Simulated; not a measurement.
# Ag2Nb4Te8, PBE: a self-consistent calculation at fixed positions

Program: an electronic-structure code (development build), plane waves with its own PAW datasets. The cell is a known structure type with other elements put in, then strained and with its atoms displaced. It was generated, and needn't be a real material.

## Input

Lengths are in Å, energies in eV and positions fractional. Keys for the starting density, mixing and convergence are left out.

```yaml
crystal:
  lattice:
    - [0.311824, 6.038664, 5.488275]
    - [5.876469, 0.224984, 5.575115]
    - [5.958274, 6.207308, 0.143179]
  atoms:
    - { symbol: Ag, position: [0.114663, 0.117787, 0.124126] }
    - { symbol: Ag, position: [0.863577, 0.883865, 0.875342] }
    - { symbol: Nb, position: [0.512639, 0.501064, 0.502085] }
    - { symbol: Nb, position: [0.008591, 0.50132, 0.475897] }
    - { symbol: Nb, position: [0.50659, 0.515146, 0.991748] }
    - { symbol: Nb, position: [0.501213, 0.997728, 0.495969] }
    - { symbol: Te, position: [0.246864, 0.283772, 0.258105] }
    - { symbol: Te, position: [0.271629, 0.734415, 0.731803] }
    - { symbol: Te, position: [0.242195, 0.286025, 0.720321] }
    - { symbol: Te, position: [0.755031, 0.269122, 0.746729] }
    - { symbol: Te, position: [0.728524, 0.257756, 0.253682] }
    - { symbol: Te, position: [0.74737, 0.72178, 0.729842] }
    - { symbol: Te, position: [0.259175, 0.705673, 0.25541] }
    - { symbol: Te, position: [0.73425, 0.746468, 0.297821] }
kpoints:
  mp_grid: { grid: [3, 3, 3], shift: [0.0, 0.5, 0.0] }
magnetization:
  spin_polarized: false
scf:
  occupations: { method: fermi_dirac }
  lower_state_search: "off"
hamiltonian:
  pseudopotentials: { kind: paw }
  xc: pbe
basis:
  ecutwfc: 420
```

## Result

- Free energy: -89228.5059 eV per cell, -6373.4647 eV per atom (its zero depends on the PAW datasets)
- Energy extrapolated to zero smearing: -89228.3026 eV per cell
- Valence electrons: 218
- k-points at the start of the run: 14
- Spin: not polarised

Electrons near each atom are the smooth valence density's integral over a sphere (radii in Å: Ag 1.40, Nb 1.40, Te 1.40). The spheres may overlap, only waves up to 11 Å⁻¹ are summed, and the values aren't ionic charges.

| Atom | Electrons |
|---|---|
| Ag 1 | 18.19 |
| Ag 2 | 18.17 |
| Nb 3 | 11.38 |
| Nb 4 | 11.68 |
| Nb 5 | 11.50 |
| Nb 6 | 11.36 |
| Te 7 | 14.33 |
| Te 8 | 14.30 |
| Te 9 | 14.24 |
| Te 10 | 14.31 |
| Te 11 | 14.33 |
| Te 12 | 14.37 |
| Te 13 | 14.39 |
| Te 14 | 14.40 |

Long-wave Fourier components of the smooth valence density, as its integral over the cell times exp(-iG·r), in electrons:

| h k l | d, Å | Re | Im |
|---|---|---|---|
| 1 1 1 | 6.872 | 14.1 | 0.20 |
| 0 0 1 | 6.636 | -9.58 | -0.97 |
| 0 1 0 | 6.545 | -13.0 | 1.17 |
| 1 0 0 | 6.402 | -2.60 | 2.43 |
| 1 0 1 | 6.000 | -0.56 | -0.41 |
| 0 1 1 | 5.748 | 2.18 | -3.40 |
| 1 1 0 | 5.457 | 1.71 | 0.64 |
| 1 1 2 | 4.296 | -33.1 | -10.9 |
| 2 1 1 | 4.053 | -30.5 | -0.81 |
| 1 2 1 | 4.040 | -33.2 | 3.49 |
| 0 1 -1 | 4.021 | 31.8 | -2.90 |
| 1 -1 0 | 4.019 | 29.8 | 10.9 |
| 1 0 -1 | 3.880 | 30.7 | 0.56 |
| 2 1 2 | 3.662 | -39.6 | -2.76 |

This state isn't known to be the ground state.
